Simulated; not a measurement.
# Au3In3La3, r2SCAN: a self-consistent calculation at fixed positions

Program: an electronic-structure code (development build), plane waves with its own PAW datasets. The cell is a known structure type with other elements put in, at an estimated volume. It was generated, and needn't be a real material.

## Input

Lengths are in Å, energies in eV and positions fractional. Keys for the starting density, mixing and convergence are left out.

```yaml
crystal:
  lattice:
    - [3.961705, 6.861874, 0.0]
    - [-3.961705, 6.861874, 0.0]
    - [0.0, 0.0, 4.233209]
  atoms:
    - { symbol: Au, position: [0.0, 0.0, 0.5] }
    - { symbol: Au, position: [0.3333, 0.3334, 0.0] }
    - { symbol: Au, position: [0.6667, 0.6666, 0.0] }
    - { symbol: In, position: [0.245, 0.755, 0.0] }
    - { symbol: In, position: [0.755, 0.0, 0.0] }
    - { symbol: In, position: [0.0, 0.245, 0.0] }
    - { symbol: La, position: [0.585, 0.415, 0.5] }
    - { symbol: La, position: [0.415, 0.0, 0.5] }
    - { symbol: La, position: [0.0, 0.585, 0.5] }
kpoints:
  mp_grid: { grid: [3, 3, 4], shift: [0.0, 0.0, 0.0] }
magnetization:
  spin_polarized: false
scf:
  occupations: { method: fermi_dirac }
  lower_state_search: "off"
hamiltonian:
  pseudopotentials: { kind: paw }
  xc: r2scan
basis:
  ecutwfc: 500
```

## Result

- Free energy: -75127.7895 eV per cell, -8347.5322 eV per atom (its zero depends on the PAW datasets)
- Energy extrapolated to zero smearing: -75127.6925 eV per cell
- Valence electrons: 129
- k-points at the start of the run: 12
- Spin: not polarised

Electrons near each atom are the smooth valence density's integral over a sphere (radii in Å: Au 1.40, In 1.40, La 1.40). The spheres may overlap, only waves up to 11 Å⁻¹ are summed, and the values aren't ionic charges.

| Atom | Electrons |
|---|---|
| Au 1 | 17.94 |
| Au 2 | 17.93 |
| Au 3 | 17.93 |
| In 4 | 11.50 |
| In 5 | 11.50 |
| In 6 | 11.50 |
| La 7 | 8.16 |
| La 8 | 8.16 |
| La 9 | 8.16 |

Long-wave Fourier components of the smooth valence density, as its integral over the cell times exp(-iG·r), in electrons:

| h k l | d, Å | Re | Im |
|---|---|---|---|
| 0 1 0 | 6.862 | 5.91 | 0.00 |
| 1 1 0 | 6.862 | 5.92 | 0.00 |
| 1 0 0 | 6.862 | 5.92 | 0.00 |
| 0 0 1 | 4.233 | 25.0 | 0.00 |
| 1 2 0 | 3.962 | 27.0 | 6.97 |
| 1 -1 0 | 3.962 | 27.0 | 6.97 |
| 2 1 0 | 3.962 | 27.0 | -6.97 |
| 0 1 1 | 3.603 | -14.1 | 0.00 |
| 0 1 -1 | 3.603 | -14.1 | 0.00 |
| 1 0 1 | 3.603 | -14.0 | 0.00 |
| 1 0 -1 | 3.603 | -14.0 | 0.00 |
| 1 1 1 | 3.603 | -14.0 | 0.00 |
| 1 1 -1 | 3.603 | -14.0 | 0.00 |
| 0 2 0 | 3.431 | 1.06 | 0.00 |

This state isn't known to be the ground state.
